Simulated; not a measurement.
# W4C4H, r2SCAN: a self-consistent calculation at fixed positions

Program: an electronic-structure code (development build), plane waves with its own PAW datasets. The cell is a crystal's, with a point defect. It was generated, and needn't be a real material.

## Input

Lengths are in Å, energies in eV and positions fractional. Keys for the starting density, mixing and convergence are left out.

```yaml
crystal:
  lattice:
    - [1.548541, 2.643143, -2.858549]
    - [-1.451603, 2.689862, 2.949666]
    - [4.473032, 2.801797, 2.910908]
  atoms:
    - { symbol: W, position: [0.989954, 0.005506, 0.993242] }
    - { symbol: W, position: [0.958529, 0.47219, 0.521222] }
    - { symbol: W, position: [0.475429, 0.768732, 0.741347] }
    - { symbol: W, position: [0.531395, 0.266379, 0.259714] }
    - { symbol: C, position: [0.930962, 0.029386, 0.364187] }
    - { symbol: C, position: [0.419976, 0.312359, 0.61356] }
    - { symbol: C, position: [0.874753, 0.543102, 0.87348] }
    - { symbol: C, position: [0.39182, 0.785089, 0.127747] }
    - { symbol: H, position: [0.189454, 0.550665, 0.165849] }
kpoints:
  mp_grid: { grid: [5, 5, 4], shift: [0.5, 0.5, 0.0] }
magnetization:
  spin_polarized: false
scf:
  occupations: { method: fermi_dirac }
  lower_state_search: "off"
hamiltonian:
  pseudopotentials: { kind: paw }
  xc: r2scan
basis:
  ecutwfc: 500
```

## Result

- Free energy: -42609.5000 eV per cell, -4734.3889 eV per atom (its zero depends on the PAW datasets)
- Energy extrapolated to zero smearing: -42609.4684 eV per cell
- Valence electrons: 73
- k-points at the start of the run: 51
- Spin: not polarised

Electrons near each atom are the smooth valence density's integral over a sphere (radii in Å: W 1.40, C 1.06, H 0.66). The spheres may overlap, only waves up to 11 Å⁻¹ are summed, and the values aren't ionic charges.

| Atom | Electrons |
|---|---|
| W 1 | 12.65 |
| W 2 | 12.79 |
| W 3 | 12.69 |
| W 4 | 12.76 |
| C 5 | 3.90 |
| C 6 | 4.06 |
| C 7 | 3.96 |
| C 8 | 4.17 |
| H 9 | 0.93 |

Long-wave Fourier components of the smooth valence density, as its integral over the cell times exp(-iG·r), in electrons:

| h k l | d, Å | Re | Im |
|---|---|---|---|
| 0 0 1 | 5.241 | -0.87 | 0.93 |
| 0 1 1 | 3.990 | 0.27 | 2.90 |
| 1 0 0 | 3.852 | 0.08 | 2.81 |
| 1 0 1 | 3.791 | 2.96 | -0.98 |
| 0 1 0 | 3.726 | -0.78 | -1.28 |
| 1 -1 0 | 3.253 | -2.52 | -0.48 |
| 1 -1 -1 | 2.893 | 18.3 | 2.70 |
| 0 1 2 | 2.813 | 1.46 | 1.22 |
| 1 0 -1 | 2.692 | 0.25 | -1.68 |
| 1 1 1 | 2.664 | 21.5 | -6.46 |
| 1 -1 1 | 2.651 | 0.30 | 0.12 |
| 1 0 2 | 2.630 | 18.5 | 6.83 |
| 0 0 2 | 2.621 | -0.50 | -1.50 |
| 0 1 -1 | 2.548 | 19.1 | 6.39 |

This state isn't known to be the ground state.
